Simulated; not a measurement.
# Pt2Lu2Sn2, a composed functional: a self-consistent calculation at fixed positions

Program: an electronic-structure code (development build), plane waves with its own PAW datasets. The cell is a known structure type with other elements put in, at an estimated volume. It was generated, and needn't be a real material.

## Input

Lengths are in Å, energies in eV and positions fractional. Keys for the starting density, mixing and convergence are left out.

```yaml
crystal:
  lattice:
    - [-2.28557, 3.793411, 3.968003]
    - [4.57114, 0.0, 0.0]
    - [2.28557, 3.793411, -3.968003]
  atoms:
    - { symbol: Pt, position: [0.0357, 0.314, 0.4077] }
    - { symbol: Pt, position: [0.5923, 0.314, 0.9643] }
    - { symbol: Lu, position: [0.186, 0.686, 0.814] }
    - { symbol: Lu, position: [0.625, 0.625, 0.375] }
    - { symbol: Sn, position: [0.19, 0.984, 0.222] }
    - { symbol: Sn, position: [0.778, 0.984, 0.81] }
kpoints:
  mp_grid: { grid: [4, 5, 4], shift: [0.0, 0.5, 0.0] }
magnetization:
  spin_polarized: false
scf:
  occupations: { method: gaussian, width: 0.2664 }
  lower_state_search: "off"
hamiltonian:
  pseudopotentials: { kind: paw }
  xc: { exchange: rpbe, correlation: pbe }
basis:
  ecutwfc: 420
```

## Result

- Free energy: -66633.8247 eV per cell, -11105.6375 eV per atom (its zero depends on the PAW datasets)
- Energy extrapolated to zero smearing: -66633.7679 eV per cell
- Valence electrons: 114
- k-points at the start of the run: 27
- Spin: not polarised

Electrons near each atom are the smooth valence density's integral over a sphere (radii in Å: Pt 1.40, Lu 1.40, Sn 1.40). The spheres may overlap, only waves up to 11 Å⁻¹ are summed, and the values aren't ionic charges.

| Atom | Electrons |
|---|---|
| Pt 1 | 17.01 |
| Pt 2 | 17.01 |
| Lu 3 | 22.72 |
| Lu 4 | 22.68 |
| Sn 5 | 12.45 |
| Sn 6 | 12.45 |

Long-wave Fourier components of the smooth valence density, as its integral over the cell times exp(-iG·r), in electrons:

| h k l | d, Å | Re | Im |
|---|---|---|---|
| 0 0 1 | 5.484 | 1.58 | -0.99 |
| 1 0 0 | 5.484 | 1.58 | 0.99 |
| 1 0 -1 | 3.968 | -12.7 | -10.4 |
| 0 1 0 | 3.961 | -12.2 | 9.20 |
| 1 -1 -1 | 3.961 | -12.2 | 9.20 |
| 0 1 1 | 3.915 | 0.72 | 0.00 |
| 1 -1 0 | 3.915 | 0.72 | 0.00 |
| 1 0 1 | 3.793 | -2.52 | 0.00 |
| 0 1 -1 | 2.787 | 17.9 | -6.28 |
| 1 1 0 | 2.787 | 17.9 | -6.28 |
| 1 -1 -2 | 2.787 | 17.9 | -6.28 |
| 2 -1 -1 | 2.787 | 17.9 | -6.28 |
| 0 0 2 | 2.742 | -10.9 | 43.8 |
| 2 0 0 | 2.742 | -10.9 | -43.8 |

This state isn't known to be the ground state.
